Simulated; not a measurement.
# NBrSr2, a composed functional: a self-consistent calculation at fixed positions

Program: an electronic-structure code (development build), plane waves with its own PAW datasets. The cell is a crystal's, with a point defect. It was generated, and needn't be a real material.

## Input

Lengths are in Å, energies in eV and positions fractional. Keys for the starting density, mixing and convergence are left out.

```yaml
crystal:
  lattice:
    - [1.937989, 3.305527, -0.037424]
    - [-2.065655, 3.379236, -0.06013]
    - [0.08323, -2.329149, 7.033451]
  atoms:
    - { symbol: "N", position: [0.420047, 0.484374, 0.453675] }
    - { symbol: Br, position: [0.005841, 0.930595, 0.97314] }
    - { symbol: Sr, position: [0.337193, 0.194318, 0.706749] }
    - { symbol: Sr, position: [0.655489, 0.888792, 0.338471] }
kpoints:
  mp_grid: { grid: [5, 5, 3], shift: [0.0, 0.0, 0.5] }
magnetization:
  spin_polarized: false
scf:
  occupations: { method: fermi_dirac }
  lower_state_search: "off"
hamiltonian:
  pseudopotentials: { kind: paw }
  xc:
    exchange: { pbe: { weight: 1.0, kappa: 1.127, mu: 0.1732 } }
    correlation: lda
basis:
  ecutwfc: 420
```

## Result

- Free energy: -10315.1572 eV per cell, -2578.7893 eV per atom (its zero depends on the PAW datasets)
- Energy extrapolated to zero smearing: -10315.1572 eV per cell
- Valence electrons: 32
- k-points at the start of the run: 38
- Spin: not polarised

Electrons near each atom are the smooth valence density's integral over a sphere (radii in Å: N 1.02, Br 1.40, Sr 1.40). The spheres may overlap, only waves up to 11 Å⁻¹ are summed, and the values aren't ionic charges.

| Atom | Electrons |
|---|---|
| N 1 | 4.80 |
| Br 2 | 6.26 |
| Sr 3 | 8.18 |
| Sr 4 | 8.41 |

Long-wave Fourier components of the smooth valence density, as the integral over the cell of the density times exp(-iG·r), in electrons:

| h k l | d, Å | Re | Im |
|---|---|---|---|
| 0 0 1 | 6.998 | -5.55 | 0.47 |
| 0 0 2 | 3.499 | -0.22 | 5.66 |
| 0 1 0 | 3.430 | 5.21 | -0.40 |
| 0 1 -1 | 3.336 | -2.99 | 1.35 |
| 1 0 0 | 3.332 | -5.70 | -2.15 |
| 1 1 -1 | 3.313 | 3.43 | -0.81 |
| 1 0 -1 | 3.220 | 1.40 | -0.81 |
| 1 1 0 | 3.156 | -3.61 | 5.72 |
| 0 1 1 | 2.874 | 9.77 | 1.08 |
| 1 1 -2 | 2.855 | 12.4 | 0.57 |
| 1 0 1 | 2.833 | 13.6 | 1.80 |
| 0 1 -2 | 2.717 | 1.28 | 1.67 |
| 1 0 -2 | 2.639 | 6.48 | 1.73 |
| 1 1 1 | 2.578 | 2.90 | -2.37 |

This state isn't known to be the ground state.
